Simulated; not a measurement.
# Pb4O2F2Cl2, r2SCAN: a self-consistent calculation at fixed positions

Program: an electronic-structure code (development build), plane waves with its own PAW datasets. The cell is a slab in vacuum. It was generated, and needn't be a real material.

## Input

Lengths are in Å, energies in eV and positions fractional. Keys for the starting density, mixing and convergence are left out.

```yaml
crystal:
  lattice:
    - [5.553572, 0.0, 0.0]
    - [0.064978, -5.584961, 0.0]
    - [0.0, 0.0, 17.057083]
  atoms:
    - { symbol: Pb, position: [0.675603, 0.765948, 0.152948] }
    - { symbol: Pb, position: [0.18088, 0.229312, 0.156331] }
    - { symbol: Pb, position: [0.164829, 0.78962, 0.304024] }
    - { symbol: Pb, position: [0.667353, 0.226441, 0.302646] }
    - { symbol: O, position: [0.922077, 0.002269, 0.227832] }
    - { symbol: O, position: [0.423988, 0.009715, 0.230927] }
    - { symbol: F, position: [0.918768, 0.506014, 0.228452] }
    - { symbol: F, position: [0.416534, 0.50576, 0.230169] }
    - { symbol: Cl, position: [0.173527, 0.777242, 0.051168] }
    - { symbol: Cl, position: [0.677408, 0.224563, 0.052928] }
kpoints:
  mp_grid: { grid: [3, 3, 1], shift: [0.5, 0.0, 0.0] }
magnetization:
  spin_polarized: false
scf:
  occupations: { method: fermi_dirac }
  lower_state_search: "off"
hamiltonian:
  pseudopotentials: { kind: paw }
  xc: r2scan
basis:
  ecutwfc: 500
```

## Result

- Free energy: -52610.6310 eV per cell, -5261.0631 eV per atom (its zero depends on the PAW datasets)
- Energy extrapolated to zero smearing: -52610.6189 eV per cell
- Valence electrons: 96
- k-points at the start of the run: 5
- Spin: not polarised

Electrons near each atom are the smooth valence density's integral over a sphere (radii in Å: Pb 1.40, O 0.95, F 0.96, Cl 1.28). The spheres may overlap, only waves up to 11 Å⁻¹ are summed, and the values aren't ionic charges.

| Atom | Electrons |
|---|---|
| Pb 1 | 11.87 |
| Pb 2 | 11.93 |
| Pb 3 | 11.92 |
| Pb 4 | 11.93 |
| O 5 | 5.71 |
| O 6 | 5.72 |
| F 7 | 6.74 |
| F 8 | 6.74 |
| Cl 9 | 6.14 |
| Cl 10 | 6.14 |

Long-wave Fourier components of the smooth valence density, as its integral over the cell times exp(-iG·r), in electrons:

| h k l | d, Å | Re | Im |
|---|---|---|---|
| 0 0 1 | 17.057 | 23.2 | -78.1 |
| 0 0 2 | 8.528 | -43.0 | -22.4 |
| 0 0 3 | 5.686 | -5.55 | 19.8 |
| 0 1 0 | 5.585 | 6.92 | -0.15 |
| 1 0 0 | 5.553 | -0.03 | -0.04 |
| 0 1 1 | 5.308 | 1.21 | -4.62 |
| 0 1 -1 | 5.308 | 1.91 | 5.02 |
| 1 0 1 | 5.280 | -0.17 | 0.31 |
| 1 0 -1 | 5.280 | 0.03 | 0.16 |
| 0 1 2 | 4.672 | -0.74 | 0.40 |
| 0 1 -2 | 4.672 | -0.92 | 0.92 |
| 1 0 2 | 4.654 | 0.40 | 0.47 |
| 1 0 -2 | 4.654 | -0.26 | 0.11 |
| 0 0 4 | 4.264 | 12.5 | -4.30 |

This state isn't known to be the ground state.
